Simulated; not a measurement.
# Mo6Pt2, PBE: a self-consistent calculation at fixed positions

Program: an electronic-structure code (development build), plane waves with its own PAW datasets. The cell is strained, with displaced atoms. It was generated, and needn't be a real material.

## Input

Lengths are in Å, energies in eV and positions fractional. Keys for the starting density, mixing and convergence are left out.

```yaml
crystal:
  lattice:
    - [5.018347, 0.119322, 0.054553]
    - [0.119322, 5.051896, -0.086717]
    - [0.054553, -0.086717, 4.953547]
  atoms:
    - { symbol: Mo, position: [0.216077, 0.949431, 0.527739] }
    - { symbol: Mo, position: [0.497148, 0.758056, 0.988344] }
    - { symbol: Mo, position: [0.760669, 0.016897, 0.48564] }
    - { symbol: Mo, position: [0.48651, 0.246309, 0.993564] }
    - { symbol: Mo, position: [0.012301, 0.50191, 0.768307] }
    - { symbol: Mo, position: [0.99525, 0.508673, 0.240407] }
    - { symbol: Pt, position: [0.989416, 0.016648, 0.008044] }
    - { symbol: Pt, position: [0.486667, 0.522674, 0.52331] }
kpoints:
  mp_grid: { grid: [4, 4, 4], shift: [0.0, 0.5, 0.5] }
magnetization:
  spin_polarized: false
scf:
  occupations: { method: fermi_dirac }
  lower_state_search: "off"
hamiltonian:
  pseudopotentials: { kind: paw }
  xc: pbe
basis:
  ecutwfc: 420
```

## Result

- Free energy: -54781.8148 eV per cell, -6847.7268 eV per atom (its zero depends on the PAW datasets)
- Energy extrapolated to zero smearing: -54781.6918 eV per cell
- Valence electrons: 120
- k-points at the start of the run: 32
- Spin: not polarised

Electrons near each atom are the smooth valence density's integral over a sphere (radii in Å: Mo 1.40, Pt 1.40). The spheres may overlap, only waves up to 11 Å⁻¹ are summed, and the values aren't ionic charges.

| Atom | Electrons |
|---|---|
| Mo 1 | 13.04 |
| Mo 2 | 12.87 |
| Mo 3 | 12.88 |
| Mo 4 | 12.80 |
| Mo 5 | 12.96 |
| Mo 6 | 12.90 |
| Pt 7 | 17.35 |
| Pt 8 | 17.31 |

Long-wave Fourier components of the smooth valence density, as its integral over the cell times exp(-iG·r), in electrons:

| h k l | d, Å | Re | Im |
|---|---|---|---|
| 0 1 0 | 5.045 | 0.28 | 3.60 |
| 1 0 0 | 5.013 | 3.14 | -1.70 |
| 0 0 1 | 4.950 | 2.26 | 3.55 |
| 1 1 0 | 3.645 | 11.8 | 0.93 |
| 0 1 -1 | 3.598 | 7.01 | -3.23 |
| 1 0 1 | 3.564 | 9.27 | -2.68 |
| 1 0 -1 | 3.482 | 2.18 | 3.79 |
| 1 -1 0 | 3.474 | 4.97 | 4.70 |
| 0 1 1 | 3.473 | 5.32 | -6.43 |
| 1 1 -1 | 2.947 | -9.13 | -2.32 |
| 1 1 1 | 2.923 | -5.79 | 0.83 |
| 1 -1 1 | 2.899 | 0.16 | 0.21 |
| 1 -1 -1 | 2.791 | -0.53 | -1.45 |
| 0 2 0 | 2.523 | 28.7 | -2.48 |

This state isn't known to be the ground state.
